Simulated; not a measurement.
# Sr2Ge4Au4, PBE: a self-consistent calculation at fixed positions

Program: an electronic-structure code (development build), plane waves with its own PAW datasets. The cell is strained, with displaced atoms. It was generated, and needn't be a real material.

## Input

Lengths are in Å, energies in eV and positions fractional. Keys for the starting density, mixing and convergence are left out.

```yaml
crystal:
  lattice:
    - [-2.320224, 2.172645, 5.162846]
    - [4.529623, 0.045306, -0.068034]
    - [2.410836, 6.843764, -5.265341]
  atoms:
    - { symbol: Sr, position: [0.03287, 0.954695, 0.01977] }
    - { symbol: Sr, position: [0.472569, 0.034661, 0.473948] }
    - { symbol: Ge, position: [0.109086, 0.406003, 0.294405] }
    - { symbol: Ge, position: [0.542871, 0.385843, 0.784092] }
    - { symbol: Ge, position: [0.429133, 0.610128, 0.209706] }
    - { symbol: Ge, position: [0.968952, 0.648816, 0.706169] }
    - { symbol: Au, position: [0.074501, 0.166356, 0.62809] }
    - { symbol: Au, position: [0.646172, 0.286227, 0.114536] }
    - { symbol: Au, position: [0.372422, 0.747307, 0.869821] }
    - { symbol: Au, position: [0.872746, 0.746787, 0.382874] }
kpoints:
  mp_grid: { grid: [4, 5, 2], shift: [0.0, 0.0, 0.0] }
magnetization:
  spin_polarized: false
scf:
  occupations: { method: fermi_dirac }
  lower_state_search: "off"
hamiltonian:
  pseudopotentials: { kind: paw }
  xc: pbe
basis:
  ecutwfc: 420
```

## Result

- Free energy: -76867.7842 eV per cell, -7686.7784 eV per atom (its zero depends on the PAW datasets)
- Energy extrapolated to zero smearing: -76867.7289 eV per cell
- Valence electrons: 152
- k-points at the start of the run: 22
- Spin: not polarised

Electrons near each atom are the smooth valence density's integral over a sphere (radii in Å: Sr 1.40, Ge 1.40, Au 1.40). The spheres may overlap, only waves up to 11 Å⁻¹ are summed, and the values aren't ionic charges.

| Atom | Electrons |
|---|---|
| Sr 1 | 8.09 |
| Sr 2 | 8.09 |
| Ge 3 | 13.33 |
| Ge 4 | 12.96 |
| Ge 5 | 13.37 |
| Ge 6 | 13.58 |
| Au 7 | 18.12 |
| Au 8 | 17.86 |
| Au 9 | 17.99 |
| Au 10 | 17.89 |

Long-wave Fourier components of the smooth valence density, as its integral over the cell times exp(-iG·r), in electrons:

| h k l | d, Å | Re | Im |
|---|---|---|---|
| 0 0 1 | 8.326 | -1.03 | -0.31 |
| 1 0 0 | 5.405 | 3.24 | -4.65 |
| 1 0 -1 | 5.152 | -41.2 | -4.17 |
| 1 -1 -1 | 4.191 | -25.1 | -0.26 |
| 0 0 2 | 4.163 | -25.4 | -0.18 |
| 0 1 0 | 4.100 | -17.5 | 5.29 |
| 1 0 1 | 4.096 | -18.0 | 1.64 |
| 0 1 1 | 3.972 | -8.66 | 8.06 |
| 1 -1 0 | 3.953 | 5.33 | -7.05 |
| 1 0 -2 | 3.780 | -4.10 | 14.7 |
| 1 -1 -2 | 3.565 | 2.05 | -3.95 |
| 0 1 -1 | 3.441 | -4.88 | -8.04 |
| 0 1 2 | 3.226 | 0.70 | -6.42 |
| 1 -1 1 | 3.163 | -1.59 | 1.18 |

This state isn't known to be the ground state.
